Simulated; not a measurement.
# Co3W3P3, PBE with spin-orbit coupling: a self-consistent calculation at fixed positions

Program: an electronic-structure code (development build), plane waves with its own PAW datasets. The cell is a known structure type with other elements put in, then strained and with its atoms displaced. It was generated, and needn't be a real material.

## Input

Lengths are in Å, energies in eV and positions fractional. Keys for the starting density, mixing and convergence are left out.

```yaml
crystal:
  lattice:
    - [2.951503, 5.115414, -0.00127]
    - [-2.973752, 5.128259, 0.00416]
    - [-0.003432, 0.001054, 3.75201]
  atoms:
    - { symbol: Co, position: [0.246718, 0.768278, 0.982763] }
    - { symbol: Co, position: [0.758051, 0.974839, 0.027532] }
    - { symbol: Co, position: [0.002637, 0.250951, 0.912454] }
    - { symbol: W, position: [0.579562, 0.410696, 0.48571] }
    - { symbol: W, position: [0.404915, 0.990204, 0.483477] }
    - { symbol: W, position: [0.024512, 0.560354, 0.487861] }
    - { symbol: P, position: [0.355343, 0.355846, 0.046016] }
    - { symbol: P, position: [0.678166, 0.681522, 0.92208] }
    - { symbol: P, position: [0.010902, 0.966208, 0.507112] }
kpoints:
  mp_grid: { grid: [4, 4, 5], shift: [0.0, 0.5, 0.0] }
magnetization:
  noncollinear: true
  spin_orbit: true
scf:
  occupations: { method: fermi_dirac, width: 0.0165 }
hamiltonian:
  pseudopotentials: { kind: paw_fr }
  xc: pbe
basis:
  ecutwfc: 420
```

## Result

- Free energy: -48876.4766 eV per cell, -5430.7196 eV per atom (its zero depends on the PAW datasets)
- Energy extrapolated to zero smearing: -48876.4729 eV per cell
- Valence electrons: 108
- k-points at the start of the run: 40
- Spin: spinor wavefunctions, with every site's spin moment under 0.01 μB

Electrons near each atom are the smooth valence density's integral over a sphere (radii in Å: Co 1.39, W 1.40, P 1.39). The spheres may overlap, only waves up to 11 Å⁻¹ are summed, and the values aren't ionic charges.

| Atom | Electrons |
|---|---|
| Co 1 | 17.55 |
| Co 2 | 17.49 |
| Co 3 | 17.27 |
| W 4 | 12.64 |
| W 5 | 12.60 |
| W 6 | 12.71 |
| P 7 | 5.56 |
| P 8 | 5.57 |
| P 9 | 5.51 |

Long-wave Fourier components of the smooth valence density, as its integral over the cell times exp(-iG·r), in electrons:

| h k l | d, Å | Re | Im |
|---|---|---|---|
| 0 1 0 | 5.139 | 7.91 | 2.37 |
| 1 1 0 | 5.122 | 6.39 | -0.77 |
| 1 0 0 | 5.119 | 8.22 | -2.75 |
| 0 0 1 | 3.752 | 14.4 | 4.53 |
| 0 1 1 | 3.033 | 20.3 | 2.49 |
| 1 0 -1 | 3.028 | 11.1 | -5.61 |
| 1 1 1 | 3.028 | 22.6 | 2.44 |
| 0 1 -1 | 3.027 | 11.7 | 5.83 |
| 1 1 -1 | 3.026 | 2.49 | -0.58 |
| 1 0 1 | 3.024 | 15.6 | 8.99 |
| 1 2 0 | 2.964 | -15.3 | 9.42 |
| 1 -1 0 | 2.963 | -14.4 | 11.1 |
| 2 1 0 | 2.953 | -19.0 | -12.3 |
| 0 2 0 | 2.569 | 1.05 | 9.28 |

This state isn't known to be the ground state.
